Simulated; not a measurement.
# Cl4Bi2Ag2S2, PBE: a self-consistent calculation at fixed positions

Program: an electronic-structure code (development build), plane waves with its own PAW datasets. The cell is strained, with displaced atoms. It was generated, and needn't be a real material.

## Input

Lengths are in Å, energies in eV and positions fractional. Keys for the starting density, mixing and convergence are left out.

```yaml
crystal:
  lattice:
    - [3.911864, 0.017305, 0.00599]
    - [1.926055, -6.894799, 0.046745]
    - [-0.013311, 0.056308, -8.804146]
  atoms:
    - { symbol: Cl, position: [0.487971, 0.317866, 0.426707] }
    - { symbol: Cl, position: [0.569956, 0.689994, 0.946632] }
    - { symbol: Cl, position: [0.588893, 0.681012, 0.544039] }
    - { symbol: Cl, position: [0.352231, 0.309723, 0.062552] }
    - { symbol: Bi, position: [0.27022, 0.391178, 0.732502] }
    - { symbol: Bi, position: [0.800327, 0.542048, 0.247622] }
    - { symbol: Ag, position: [0.908088, 0.025954, 0.516786] }
    - { symbol: Ag, position: [0.048875, 0.025674, 0.038044] }
    - { symbol: S, position: [0.955447, 0.161459, 0.761723] }
    - { symbol: S, position: [0.099055, 0.855016, 0.255677] }
kpoints:
  mp_grid: { grid: [5, 3, 2], shift: [0.5, 0.5, 0.5] }
magnetization:
  spin_polarized: false
scf:
  occupations: { method: cold, width: 0.0188 }
  lower_state_search: "off"
hamiltonian:
  pseudopotentials: { kind: paw }
  xc: pbe
basis:
  ecutwfc: 420
```

## Result

- Free energy: -46100.1208 eV per cell, -4610.0121 eV per atom (its zero depends on the PAW datasets)
- Energy extrapolated to zero smearing: -46100.1208 eV per cell
- Valence electrons: 108
- k-points at the start of the run: 15
- Spin: not polarised

Electrons near each atom are the smooth valence density's integral over a sphere (radii in Å: Cl 1.28, Bi 1.40, Ag 1.40, S 1.32). The spheres may overlap, only waves up to 11 Å⁻¹ are summed, and the values aren't ionic charges.

| Atom | Electrons |
|---|---|
| Cl 1 | 6.28 |
| Cl 2 | 6.16 |
| Cl 3 | 6.18 |
| Cl 4 | 6.22 |
| Bi 5 | 12.70 |
| Bi 6 | 12.52 |
| Ag 7 | 18.05 |
| Ag 8 | 18.08 |
| S 9 | 5.53 |
| S 10 | 5.33 |

Long-wave Fourier components of the smooth valence density, as its integral over the cell times exp(-iG·r), in electrons:

| h k l | d, Å | Re | Im |
|---|---|---|---|
| 0 0 1 | 8.804 | -1.39 | -3.94 |
| 0 1 0 | 6.903 | 8.24 | -10.4 |
| 0 1 -1 | 5.466 | -9.31 | 0.18 |
| 0 1 1 | 5.399 | 11.3 | 0.46 |
| 0 0 2 | 4.402 | 14.8 | -11.2 |
| 1 0 0 | 3.772 | 18.8 | 2.45 |
| 1 1 0 | 3.755 | 20.3 | -2.94 |
| 0 1 -2 | 3.733 | 36.3 | 8.16 |
| 0 1 2 | 3.690 | 30.7 | -7.01 |
| 1 0 1 | 3.468 | 12.9 | -18.3 |
| 1 0 -1 | 3.467 | -7.22 | -8.89 |
| 1 1 -1 | 3.462 | 5.12 | -10.8 |
| 0 2 0 | 3.451 | 21.8 | -4.42 |
| 1 1 1 | 3.446 | -11.4 | -14.9 |

This state isn't known to be the ground state.
